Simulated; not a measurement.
# Sb8Te8I8, r2SCAN: a self-consistent calculation at fixed positions

Program: an electronic-structure code (development build), plane waves with its own PAW datasets. The cell is a slab in vacuum. It was generated, and needn't be a real material.

## Input

Lengths are in Å, energies in eV and positions fractional. Keys for the starting density, mixing and convergence are left out.

```yaml
crystal:
  lattice:
    - [7.031256, 0.0, 0.0]
    - [-0.156864, 7.321296, 0.0]
    - [0.0, 0.0, 31.30281384]
  atoms:
    - { symbol: Sb, position: [0.539555, 0.258409, 0.27154108] }
    - { symbol: Sb, position: [0.724534, 0.41174, 0.3968975] }
    - { symbol: Sb, position: [0.931725, 0.566014, 0.51453974] }
    - { symbol: Sb, position: [0.163495, 0.721073, 0.63247025] }
    - { symbol: Sb, position: [0.656797, 0.907659, 0.36974896] }
    - { symbol: Sb, position: [0.869463, 0.032707, 0.48006407] }
    - { symbol: Sb, position: [0.073554, 0.19627, 0.61131935] }
    - { symbol: Sb, position: [0.269891, 0.336213, 0.72845892] }
    - { symbol: Te, position: [0.324849, 0.977366, 0.30768354] }
    - { symbol: Te, position: [0.538261, 0.122656, 0.43170243] }
    - { symbol: Te, position: [0.719473, 0.26117, 0.55232336] }
    - { symbol: Te, position: [0.965917, 0.440445, 0.67605982] }
    - { symbol: Te, position: [0.862441, 0.165746, 0.32321507] }
    - { symbol: Te, position: [0.084037, 0.316459, 0.45043803] }
    - { symbol: Te, position: [0.271549, 0.47956, 0.56471084] }
    - { symbol: Te, position: [0.472138, 0.635627, 0.69020628] }
    - { symbol: I, position: [0.34288, 0.480085, 0.34360063] }
    - { symbol: I, position: [0.534447, 0.622837, 0.46947362] }
    - { symbol: I, position: [0.749369, 0.789321, 0.58511908] }
    - { symbol: I, position: [0.951067, 0.930586, 0.70951479] }
    - { symbol: I, position: [0.851977, 0.679811, 0.29237736] }
    - { symbol: I, position: [0.065628, 0.822655, 0.41539164] }
    - { symbol: I, position: [0.236872, 0.964514, 0.53485578] }
    - { symbol: I, position: [0.461899, 0.137469, 0.65396944] }
kpoints:
  mp_grid: { grid: [3, 3, 1], shift: [0.0, 0.5, 0.0] }
magnetization:
  spin_polarized: false
scf:
  occupations: { method: fermi_dirac }
  lower_state_search: "off"
hamiltonian:
  pseudopotentials: { kind: paw }
  xc: r2scan
efield:
  axis: 3
  dipole_correction: true
  amplitude: 0.2
basis:
  ecutwfc: 500
```

## Result

- Free energy: -168177.4565 eV per cell, -7007.3940 eV per atom (its zero depends on the PAW datasets)
- Energy extrapolated to zero smearing: -168177.4392 eV per cell
- Valence electrons: 384
- k-points at the start of the run: 5
- Spin: not polarised

Electrons near each atom are the smooth valence density's integral over a sphere (radii in Å: Sb 1.40, Te 1.40, I 1.40). The spheres may overlap, only waves up to 11 Å⁻¹ are summed, and the values aren't ionic charges.

| Atom | Electrons |
|---|---|
| Sb 1 | 12.88 |
| Sb 2 | 12.91 |
| Sb 3 | 12.93 |
| Sb 4 | 12.95 |
| Sb 5 | 13.02 |
| Sb 6 | 13.02 |
| Sb 7 | 12.92 |
| Sb 8 | 12.87 |
| Te 9 | 14.03 |
| Te 10 | 14.24 |
| Te 11 | 14.05 |
| Te 12 | 14.11 |
| Te 13 | 14.05 |
| Te 14 | 14.13 |
| Te 15 | 14.09 |
| Te 16 | 14.04 |
| I 17 | 15.03 |
| I 18 | 15.09 |
| I 19 | 15.09 |
| I 20 | 15.07 |
| I 21 | 15.08 |
| I 22 | 15.10 |
| I 23 | 15.09 |
| I 24 | 15.04 |

Long-wave Fourier components of the smooth valence density, as its integral over the cell times exp(-iG·r), in electrons:

| h k l | d, Å | Re | Im |
|---|---|---|---|
| 0 0 1 | 31.303 | -252 | 0.36 |
| 0 0 2 | 15.651 | 13.9 | -0.45 |
| 0 0 3 | 10.434 | 78.1 | -0.33 |
| 0 0 4 | 7.826 | -5.27 | 2.27 |
| 0 1 0 | 7.321 | -0.27 | -15.2 |
| 0 1 1 | 7.129 | -5.26 | -7.39 |
| 0 1 -1 | 7.129 | 4.07 | 19.1 |
| 1 0 0 | 7.030 | 13.2 | 4.81 |
| 1 0 1 | 6.859 | 20.1 | 15.4 |
| 1 0 -1 | 6.859 | -50.5 | -32.1 |
| 0 1 2 | 6.632 | 4.92 | 17.1 |
| 0 1 -2 | 6.632 | -3.88 | -5.73 |
| 1 0 2 | 6.412 | -13.7 | -6.48 |
| 1 0 -2 | 6.412 | 45.9 | 32.0 |

This state isn't known to be the ground state.
